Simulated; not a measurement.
# La2Al2O6, revPBE: a self-consistent calculation at fixed positions

Program: an electronic-structure code (development build), plane waves with its own PAW datasets. The cell is strained, with displaced atoms. It was generated, and needn't be a real material.

## Input

Lengths are in Å, energies in eV and positions fractional. Keys for the starting density, mixing and convergence are left out.

```yaml
crystal:
  lattice:
    - [2.625518, 1.514639, 4.285913]
    - [-2.621149, 1.514681, 4.283222]
    - [0.002221, -3.02843, 4.284249]
  atoms:
    - { symbol: La, position: [0.283096, 0.235706, 0.238798] }
    - { symbol: La, position: [0.825874, 0.6993, 0.719745] }
    - { symbol: Al, position: [0.003215, 0.006436, 0.03678] }
    - { symbol: Al, position: [0.539177, 0.498845, 0.493648] }
    - { symbol: O, position: [0.784638, 0.705976, 0.2395] }
    - { symbol: O, position: [0.276212, 0.765736, 0.716049] }
    - { symbol: O, position: [0.71042, 0.24265, 0.782147] }
    - { symbol: O, position: [0.205854, 0.272025, 0.752603] }
    - { symbol: O, position: [0.744134, 0.227454, 0.215906] }
    - { symbol: O, position: [0.25809, 0.730361, 0.221397] }
kpoints:
  mp_grid: { grid: [4, 4, 4], shift: [0.0, 0.5, 0.5] }
magnetization:
  spin_polarized: false
scf:
  occupations: { method: fermi_dirac }
  lower_state_search: "off"
hamiltonian:
  pseudopotentials: { kind: paw }
  xc: revpbe
basis:
  ecutwfc: 420
```

## Result

- Free energy: -17018.3390 eV per cell, -1701.8339 eV per atom (its zero depends on the PAW datasets)
- Energy extrapolated to zero smearing: -17018.3390 eV per cell
- Valence electrons: 64
- k-points at the start of the run: 32
- Spin: not polarised

Electrons near each atom are the smooth valence density's integral over a sphere (radii in Å: La 1.40, Al 1.40, O 0.95). The spheres may overlap, only waves up to 11 Å⁻¹ are summed, and the values aren't ionic charges.

| Atom | Electrons |
|---|---|
| La 1 | 8.37 |
| La 2 | 8.46 |
| Al 3 | 5.92 |
| Al 4 | 4.53 |
| O 5 | 5.90 |
| O 6 | 5.82 |
| O 7 | 5.88 |
| O 8 | 5.91 |
| O 9 | 5.99 |
| O 10 | 5.90 |

Long-wave Fourier components of the smooth valence density, as the integral over the cell of the density times exp(-iG·r), in electrons:

| h k l | d, Å | Re | Im |
|---|---|---|---|
| 1 0 0 | 4.285 | 1.64 | -0.31 |
| 1 1 1 | 4.285 | 3.64 | 0.47 |
| 0 0 1 | 4.283 | 1.68 | -0.40 |
| 0 1 0 | 4.283 | -2.75 | -0.46 |
| 1 0 1 | 3.712 | 0.88 | 3.02 |
| 1 1 0 | 3.710 | 0.68 | 1.63 |
| 0 1 1 | 3.708 | 1.43 | -4.56 |
| 2 1 1 | 2.625 | -1.74 | -5.05 |
| 1 -1 0 | 2.623 | -3.34 | -2.91 |
| 1 1 2 | 2.623 | -0.57 | -2.66 |
| 0 1 -1 | 2.623 | -1.52 | -2.24 |
| 1 0 -1 | 2.623 | -2.16 | 0.30 |
| 1 2 1 | 2.623 | -1.11 | -0.01 |
| 2 0 1 | 2.238 | 1.76 | 0.85 |

This state isn't known to be the ground state.
